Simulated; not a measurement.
# Os2Ti6H, a composed functional: a self-consistent calculation at fixed positions

Program: an electronic-structure code (development build), plane waves with its own PAW datasets. The cell is a crystal's, with a point defect. It was generated, and needn't be a real material.

## Input

Lengths are in Å, energies in eV and positions fractional. Keys for the starting density, mixing and convergence are left out.

```yaml
crystal:
  lattice:
    - [5.231518, 0.169773, -0.022033]
    - [0.169773, 5.170189, 0.123775]
    - [-0.022033, 0.123775, 4.996708]
  atoms:
    - { symbol: Os, position: [0.03542, 0.965216, 0.959803] }
    - { symbol: Os, position: [0.51104, 0.499335, 0.531356] }
    - { symbol: Ti, position: [0.268108, 0.011268, 0.477907] }
    - { symbol: Ti, position: [0.474712, 0.757087, 0.037767] }
    - { symbol: Ti, position: [0.770558, 0.042279, 0.510036] }
    - { symbol: Ti, position: [0.500456, 0.249985, 0.991037] }
    - { symbol: Ti, position: [0.022285, 0.498888, 0.756043] }
    - { symbol: Ti, position: [0.995038, 0.51811, 0.20051] }
    - { symbol: H, position: [0.337976, 0.708246, 0.658482] }
kpoints:
  mp_grid: { grid: [4, 4, 4], shift: [0.0, 0.0, 0.0] }
magnetization:
  spin_polarized: false
scf:
  occupations: { method: fermi_dirac }
  lower_state_search: "off"
hamiltonian:
  pseudopotentials: { kind: paw }
  xc: { exchange: r2scan, correlation: pbesol }
basis:
  ecutwfc: 500
```

## Result

- Free energy: -37885.3846 eV per cell, -4209.4872 eV per atom (its zero depends on the PAW datasets)
- Energy extrapolated to zero smearing: -37885.2306 eV per cell
- Valence electrons: 105
- k-points at the start of the run: 36
- Spin: not polarised

Electrons near each atom are the smooth valence density's integral over a sphere (radii in Å: Os 1.40, Ti 1.40, H 0.66). The spheres may overlap, only waves up to 11 Å⁻¹ are summed, and the values aren't ionic charges.

| Atom | Electrons |
|---|---|
| Os 1 | 14.98 |
| Os 2 | 15.10 |
| Ti 3 | 11.06 |
| Ti 4 | 11.12 |
| Ti 5 | 10.95 |
| Ti 6 | 10.98 |
| Ti 7 | 11.17 |
| Ti 8 | 11.09 |
| H 9 | 0.90 |

Long-wave Fourier components of the smooth valence density, as its integral over the cell times exp(-iG·r), in electrons:

| h k l | d, Å | Re | Im |
|---|---|---|---|
| 1 0 0 | 5.223 | -0.56 | -5.40 |
| 0 1 0 | 5.157 | -0.43 | 1.35 |
| 0 0 1 | 4.992 | 2.60 | 4.47 |
| 1 1 0 | 3.796 | 8.68 | 0.42 |
| 0 1 1 | 3.678 | 4.49 | 4.03 |
| 1 0 -1 | 3.629 | 7.01 | -6.23 |
| 1 0 1 | 3.589 | 7.76 | -1.81 |
| 1 -1 0 | 3.555 | 0.18 | -5.06 |
| 0 1 -1 | 3.502 | -0.26 | 5.52 |
| 1 1 1 | 3.064 | -7.34 | 6.08 |
| 1 1 -1 | 2.982 | 0.01 | -2.92 |
| 1 -1 -1 | 2.954 | -2.63 | -7.38 |
| 1 -1 1 | 2.841 | -3.86 | -0.51 |
| 2 0 0 | 2.611 | 27.2 | -0.16 |

This state isn't known to be the ground state.
